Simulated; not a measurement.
# Sn2Ca2Sb2, a composed functional: a self-consistent calculation at fixed positions

Program: an electronic-structure code (development build), plane waves with its own PAW datasets. The cell is a known structure type with other elements put in, at an estimated volume. It was generated, and needn't be a real material.

## Input

Lengths are in Å, energies in eV and positions fractional. Keys for the starting density, mixing and convergence are left out.

```yaml
crystal:
  lattice:
    - [2.390382, 4.14026, 0.0]
    - [-2.390382, 4.14026, 0.0]
    - [0.0, 0.0, 8.084535]
  atoms:
    - { symbol: Sn, position: [0.3333, 0.3334, 0.25] }
    - { symbol: Sn, position: [0.6666, 0.6667, 0.75] }
    - { symbol: Ca, position: [0.0, 0.0, 0.0] }
    - { symbol: Ca, position: [0.0, 0.0, 0.5] }
    - { symbol: Sb, position: [0.3333, 0.3334, 0.75] }
    - { symbol: Sb, position: [0.6666, 0.6667, 0.25] }
kpoints:
  mp_grid: { grid: [4, 4, 3], shift: [0.0, 0.0, 0.0] }
magnetization:
  spin_polarized: false
scf:
  occupations: { method: fermi_dirac }
  lower_state_search: "off"
hamiltonian:
  pseudopotentials: { kind: paw }
  xc:
    exchange: { pbe: { weight: 1.0, kappa: 0.855, mu: 0.1079 } }
    correlation: pbe
basis:
  ecutwfc: 420
```

## Result

- Free energy: -28194.6553 eV per cell, -4699.1092 eV per atom (its zero depends on the PAW datasets)
- Energy extrapolated to zero smearing: -28194.6050 eV per cell
- Valence electrons: 78
- k-points at the start of the run: 14
- Spin: not polarised

Electrons near each atom are the smooth valence density's integral over a sphere (radii in Å: Sn 1.40, Ca 1.40, Sb 1.40). The spheres may overlap, only waves up to 11 Å⁻¹ are summed, and the values aren't ionic charges.

| Atom | Electrons |
|---|---|
| Sn 1 | 12.39 |
| Sn 2 | 12.39 |
| Ca 3 | 8.44 |
| Ca 4 | 8.44 |
| Sb 5 | 13.23 |
| Sb 6 | 13.23 |

Long-wave Fourier components of the smooth valence density, as its integral over the cell times exp(-iG·r), in electrons:

| h k l | d, Å | Re | Im |
|---|---|---|---|
| 0 1 0 | 4.140 | -7.41 | 0.01 |
| 1 0 0 | 4.140 | -7.41 | -0.01 |
| 1 1 0 | 4.140 | -7.39 | 0.00 |
| 0 0 2 | 4.042 | -28.0 | 0.00 |
| 0 1 1 | 3.685 | 1.36 | 0.00 |
| 0 1 -1 | 3.685 | -1.36 | 0.00 |
| 1 0 1 | 3.685 | 1.36 | 0.00 |
| 1 0 -1 | 3.685 | -1.36 | 0.00 |
| 1 1 1 | 3.685 | -1.36 | 0.00 |
| 1 1 -1 | 3.685 | 1.36 | 0.00 |
| 0 1 2 | 2.892 | 27.2 | -0.01 |
| 0 1 -2 | 2.892 | 27.2 | -0.01 |
| 1 0 2 | 2.892 | 27.2 | 0.01 |
| 1 0 -2 | 2.892 | 27.2 | 0.01 |

This state isn't known to be the ground state.
